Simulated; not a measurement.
# Ir3ScSi, a composed functional: a self-consistent calculation at fixed positions

Program: an electronic-structure code (development build), plane waves with its own PAW datasets. The cell is a known structure type with other elements put in, then strained and with its atoms displaced. It was generated, and needn't be a real material.

## Input

Lengths are in Å, energies in eV and positions fractional. Keys for the starting density, mixing and convergence are left out.

```yaml
crystal:
  lattice:
    - [4.138747, 0.003931, -0.128321]
    - [0.003931, 4.206877, 0.076079]
    - [-0.128321, 0.076079, 4.21106]
  atoms:
    - { symbol: Ir, position: [0.993906, 0.493442, 0.494173] }
    - { symbol: Ir, position: [0.503624, 0.989131, 0.48616] }
    - { symbol: Ir, position: [0.504005, 0.505868, 0.983528] }
    - { symbol: Sc, position: [0.003864, 0.978348, 0.997767] }
    - { symbol: Si, position: [0.499917, 0.491456, 0.492287] }
kpoints:
  mp_grid: { grid: [3, 3, 3], shift: [0, 0, 0] }
magnetization:
  spin_polarized: false
scf:
  occupations: { method: fermi_dirac, width: 0.0135 }
hamiltonian:
  pseudopotentials: { kind: paw }
  xc: { preset: r2scan0, exx: 0.268 }
basis:
  ecutwfc: 500
```

## Result

The hybrid ran on the mesh above. Its free energy and density were then corrected to a 4×4×4 mesh, by adding the change that an r2SCAN run showed between the two meshes.

- Free energy: -38612.7823 eV per cell, -7722.5565 eV per atom (its zero depends on the PAW datasets)
- Valence electrons: 66
- k-points at the start of the run: 14
- Spin: not polarised

Electrons near each atom are the smooth valence density's integral over a sphere (radii in Å: Ir 1.40, Sc 1.40, Si 1.40). The spheres may overlap, only waves up to 11 Å⁻¹ are summed, and the values aren't ionic charges.

| Atom | Electrons |
|---|---|
| Ir 1 | 16.60 |
| Ir 2 | 16.53 |
| Ir 3 | 16.54 |
| Sc 4 | 9.40 |
| Si 5 | 7.11 |

Long-wave Fourier components of the smooth valence density, as its integral over the cell times exp(-iG·r), in electrons:

| h k l | d, Å | Re | Im |
|---|---|---|---|
| 0 1 0 | 4.205 | -7.16 | 1.80 |
| 0 0 1 | 4.203 | -7.09 | -0.25 |
| 1 0 0 | 4.133 | -6.99 | 0.91 |
| 1 0 -1 | 3.042 | -2.75 | -0.11 |
| 0 1 1 | 3.028 | -2.73 | -0.41 |
| 1 1 0 | 2.953 | -2.76 | -1.11 |
| 1 -1 0 | 2.942 | -2.78 | -0.01 |
| 0 1 -1 | 2.920 | -2.69 | 2.37 |
| 1 0 1 | 2.860 | -2.69 | -0.89 |
| 1 -1 -1 | 2.493 | 28.6 | -3.34 |
| 1 1 -1 | 2.437 | 27.8 | -0.78 |
| 1 1 1 | 2.395 | 27.2 | 2.82 |
| 1 -1 1 | 2.336 | 26.3 | 0.39 |
| 0 2 0 | 2.102 | 22.8 | 2.07 |

This state isn't known to be the ground state.
